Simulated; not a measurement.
# Ni4I4As4, a composed functional +U: a self-consistent calculation at fixed positions

Program: an electronic-structure code (development build), plane waves with its own PAW datasets. The cell is a known structure type with other elements put in, then strained and with its atoms displaced. It was generated, and needn't be a real material.

## Input

Lengths are in Å, energies in eV and positions fractional. Keys for the starting density, mixing and convergence are left out.

```yaml
crystal:
  lattice:
    - [7.624719, 0.000103, 0.082927]
    - [6.2e-05, 4.392388, 0.106771]
    - [0.096726, 0.206714, 8.747402]
  atoms:
    - { symbol: Ni, position: [0.849436, 0.256104, 0.064173], spin: 2.0 }
    - { symbol: Ni, position: [0.637695, 0.761476, 0.561855], spin: 2.0 }
    - { symbol: Ni, position: [0.357227, 0.249794, 0.432322], spin: 2.0 }
    - { symbol: Ni, position: [0.143405, 0.749231, 0.934422], spin: 2.0 }
    - { symbol: I, position: [0.968155, 0.262845, 0.687585] }
    - { symbol: I, position: [0.529207, 0.747812, 0.179982] }
    - { symbol: I, position: [0.458134, 0.250056, 0.809779] }
    - { symbol: I, position: [0.024191, 0.743813, 0.319017] }
    - { symbol: As, position: [0.241745, 0.238236, 0.121812] }
    - { symbol: As, position: [0.259579, 0.763147, 0.621453] }
    - { symbol: As, position: [0.741836, 0.251966, 0.374668] }
    - { symbol: As, position: [0.766579, 0.756093, 0.874697] }
kpoints:
  mp_grid: { grid: [3, 4, 2], shift: [0.0, 0.0, 0.0] }
magnetization:
  spin_polarized: true
scf:
  occupations: { method: cold, width: 0.0411 }
hamiltonian:
  pseudopotentials: { kind: paw }
  xc: { exchange: { rpbe: 0.61, slater: 0.39 }, correlation: pbe }
  hubbard:
    projectors: all-electron-ortho-atomic
    sites: [{ species: Ni, l: d, u_eff: 4.24 }]
basis:
  ecutwfc: 420
```

## Result

- Free energy: -72192.1324 eV per cell, -6016.0110 eV per atom (its zero depends on the PAW datasets)
- Energy extrapolated to zero smearing: -72192.1322 eV per cell
- Valence electrons: 200
- k-points at the start of the run: 14
- Spin: collinear
- Total spin moment of the cell: about 4.3 μB

Electrons near each atom are the smooth valence density's integral over a sphere (radii in Å: Ni 1.38, I 1.40, As 1.40). The spheres may overlap, only waves up to 11 Å⁻¹ are summed, and the values aren't ionic charges. The spin moments are the program's own, from other spheres that don't overlap.

| Atom | Electrons | Spin moment, μB |
|---|---|---|
| Ni 1 | 17.00 | 1.02 |
| Ni 2 | 16.99 | 1.03 |
| Ni 3 | 17.00 | 1.02 |
| Ni 4 | 16.99 | 1.02 |
| I 5 | 14.94 | 0.01 |
| I 6 | 14.93 | 0.02 |
| I 7 | 14.93 | 0.01 |
| I 8 | 14.93 | 0.01 |
| As 9 | 13.63 | 0.01 |
| As 10 | 13.65 | 0.00 |
| As 11 | 13.65 | 0.01 |
| As 12 | 13.64 | 0.01 |

Long-wave Fourier components of the smooth valence density, as its integral over the cell times exp(-iG·r), in electrons:

| h k l | d, Å | Re | Im |
|---|---|---|---|
| 0 0 1 | 8.738 | -0.17 | 0.20 |
| 1 0 0 | 7.623 | -0.22 | -0.40 |
| 1 0 1 | 5.808 | 19.1 | 1.06 |
| 1 0 -1 | 5.683 | 15.9 | -0.80 |
| 0 1 0 | 4.389 | 0.97 | -0.03 |
| 0 0 2 | 4.369 | 8.45 | 0.59 |
| 0 1 1 | 3.999 | -12.2 | 0.45 |
| 0 1 -1 | 3.849 | 10.7 | -1.04 |
| 1 0 2 | 3.827 | -5.22 | 3.06 |
| 2 0 0 | 3.812 | -15.0 | 3.61 |
| 1 -1 0 | 3.805 | -2.04 | -1.86 |
| 1 1 0 | 3.802 | -2.56 | -0.63 |
| 1 0 -2 | 3.755 | 3.65 | -2.72 |
| 1 1 1 | 3.555 | 7.57 | -1.48 |

This state isn't known to be the ground state.
